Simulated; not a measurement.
# Cu6S4K2, LDA: a self-consistent calculation at fixed positions

Program: an electronic-structure code (development build), plane waves with its own PAW datasets. The cell is a slab in vacuum. It was generated, and needn't be a real material.

## Input

Lengths are in Å, energies in eV and positions fractional. Keys for the starting density, mixing and convergence are left out.

```yaml
crystal:
  lattice:
    - [4.026754, 0.0, 0.0]
    - [-2.00977, 7.532597, 0.0]
    - [0.0, 0.0, 22.93284036]
  atoms:
    - { symbol: Cu, position: [0.203275, 0.362879, 0.50044385], spin: 1.0 }
    - { symbol: Cu, position: [0.001876, 0.969424, 0.43044563], spin: 1.0 }
    - { symbol: S, position: [0.253677, 0.471679, 0.40295058] }
    - { symbol: S, position: [0.906807, 0.817263, 0.5051147] }
    - { symbol: Cu, position: [0.804931, 0.576837, 0.48017085], spin: 1.0 }
    - { symbol: Cu, position: [0.347204, 0.711551, 0.43520971], spin: 1.0 }
    - { symbol: K, position: [0.387394, 0.639122, 0.62720953] }
    - { symbol: K, position: [0.120921, 0.108279, 0.6293525] }
    - { symbol: Cu, position: [0.578646, 0.281387, 0.41762974], spin: 1.0 }
    - { symbol: Cu, position: [0.555113, 0.022354, 0.51684977], spin: 1.0 }
    - { symbol: S, position: [0.720128, 0.361586, 0.5559447] }
    - { symbol: S, position: [0.483553, 0.988642, 0.3706475] }
kpoints:
  mp_grid: { grid: [5, 3, 1], shift: [0.0, 0.5, 0.0] }
magnetization:
  spin_polarized: true
scf:
  occupations: { method: methfessel_paxton, width: 0.2449 }
hamiltonian:
  pseudopotentials: { kind: paw }
  xc: lda
efield:
  axis: 3
  dipole_correction: true
  amplitude: 0.056
basis:
  ecutwfc: 420
```

## Result

- Free energy: -45804.6711 eV per cell, -3817.0559 eV per atom (its zero depends on the PAW datasets)
- Energy extrapolated to zero smearing: -45804.6701 eV per cell
- Valence electrons: 156
- k-points at the start of the run: 8
- Spin: collinear, with every site's spin moment under 0.01 μB

Electrons near each atom are the smooth valence density's integral over a sphere (radii in Å: Cu 1.40, S 1.32, K 1.40). The spheres may overlap, only waves up to 11 Å⁻¹ are summed, and the values aren't ionic charges.

| Atom | Electrons |
|---|---|
| Cu 1 | 18.63 |
| Cu 2 | 18.72 |
| S 3 | 5.56 |
| S 4 | 5.88 |
| Cu 5 | 19.22 |
| Cu 6 | 18.96 |
| K 7 | 7.81 |
| K 8 | 7.82 |
| Cu 9 | 18.46 |
| Cu 10 | 18.23 |
| S 11 | 5.30 |
| S 12 | 5.16 |

Long-wave Fourier components of the smooth valence density, as the integral over the cell of the density times exp(-iG·r), in electrons:

| h k l | d, Å | Re | Im |
|---|---|---|---|
| 0 0 1 | 22.933 | -140 | -17.9 |
| 0 0 2 | 11.466 | 100 | 34.4 |
| 0 0 3 | 7.644 | -54.0 | -46.1 |
| 0 1 0 | 7.533 | -0.06 | -3.29 |
| 0 1 1 | 7.156 | 3.02 | 1.46 |
| 0 1 -1 | 7.156 | 0.57 | 4.11 |
| 0 1 2 | 6.296 | -9.20 | -0.32 |
| 0 1 -2 | 6.296 | -2.22 | -2.54 |
| 0 0 4 | 5.733 | 18.9 | 49.0 |
| 0 1 3 | 5.365 | 16.4 | 0.99 |
| 0 1 -3 | 5.365 | 2.02 | -1.33 |
| 0 0 5 | 4.587 | -1.49 | -40.9 |
| 0 1 4 | 4.562 | -22.2 | -3.77 |
| 0 1 -4 | 4.562 | 1.28 | 5.86 |

This state isn't known to be the ground state.
